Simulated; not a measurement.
# Na4S6Si2, r2SCAN: a self-consistent calculation at fixed positions

Program: an electronic-structure code (development build), plane waves with its own PAW datasets. The cell is a crystal's, with a point defect. It was generated, and needn't be a real material. It carries a charge of +2 e.

## Input

Lengths are in Å, energies in eV and positions fractional. Keys for the starting density, mixing and convergence are left out.

```yaml
crystal:
  lattice:
    - [0.030278, 6.170602, -0.090605]
    - [5.766597, -3.056122, -0.024331]
    - [-0.889097, 3.183181, -6.792997]
  atoms:
    - { symbol: Na, position: [0.588779, 0.801388, 0.637797] }
    - { symbol: Na, position: [0.424444, 0.197683, 0.360512] }
    - { symbol: Na, position: [0.806947, 0.424704, 0.813528] }
    - { symbol: Na, position: [0.187951, 0.575018, 0.186426] }
    - { symbol: S, position: [0.114575, 0.833481, 0.60277] }
    - { symbol: S, position: [0.889938, 0.17077, 0.395091] }
    - { symbol: S, position: [0.282232, 0.351416, 0.783619] }
    - { symbol: Si, position: [0.713947, 0.644372, 0.219692] }
    - { symbol: S, position: [0.234026, 0.005958, 0.005535] }
    - { symbol: S, position: [0.760348, 0.999675, 0.994975] }
    - { symbol: Si, position: [0.117128, 0.051926, 0.82378] }
    - { symbol: S, position: [0.893206, 0.949682, 0.175763] }
kpoints:
  mp_grid: { grid: [4, 3, 3], shift: [0.0, 0.5, 0.5] }
magnetization:
  spin_polarized: false
scf:
  occupations: { method: methfessel_paxton, width: 0.1171 }
hamiltonian:
  pseudopotentials: { kind: paw }
  xc: r2scan
total_charge: 2
basis:
  ecutwfc: 500
```

## Result

- Free energy: -12677.1015 eV per cell, -1056.4251 eV per atom (its zero depends on the PAW datasets)
- Energy extrapolated to zero smearing: -12677.1000 eV per cell
- Valence electrons: 78
- k-points at the start of the run: 19
- Spin: not polarised

Electrons near each atom are the smooth valence density's integral over a sphere (radii in Å: Na 1.40, S 1.32, Si 1.40). The spheres may overlap, only waves up to 11 Å⁻¹ are summed, and the values aren't ionic charges.

| Atom | Electrons |
|---|---|
| Na 1 | 8.19 |
| Na 2 | 8.21 |
| Na 3 | 8.17 |
| Na 4 | 8.18 |
| S 5 | 5.64 |
| S 6 | 5.63 |
| S 7 | 5.70 |
| Si 8 | 3.72 |
| S 9 | 5.97 |
| S 10 | 5.77 |
| Si 11 | 5.96 |
| S 12 | 6.96 |

Long-wave Fourier components of the smooth valence density, as the integral over the cell of the density times exp(-iG·r), in electrons:

| h k l | d, Å | Re | Im |
|---|---|---|---|
| 0 0 1 | 6.756 | 2.91 | 0.30 |
| 0 1 0 | 5.739 | 7.39 | -1.26 |
| 1 -1 1 | 5.167 | 2.41 | 1.62 |
| 1 0 0 | 5.122 | 3.71 | -0.57 |
| 1 0 1 | 5.012 | 3.03 | -1.76 |
| 1 -1 0 | 4.879 | 3.13 | 0.93 |
| 0 1 -1 | 4.662 | 0.66 | 2.21 |
| 0 1 1 | 4.134 | -4.51 | -3.06 |
| 1 -1 2 | 3.610 | 14.3 | -1.68 |
| 1 0 -1 | 3.530 | 15.3 | 1.25 |
| 1 0 2 | 3.423 | -3.83 | -0.59 |
| 0 0 2 | 3.378 | -10.9 | -0.60 |
| 1 -1 -1 | 3.326 | -2.64 | -0.35 |
| 1 1 0 | 3.245 | -3.63 | 2.85 |

This state isn't known to be the ground state.
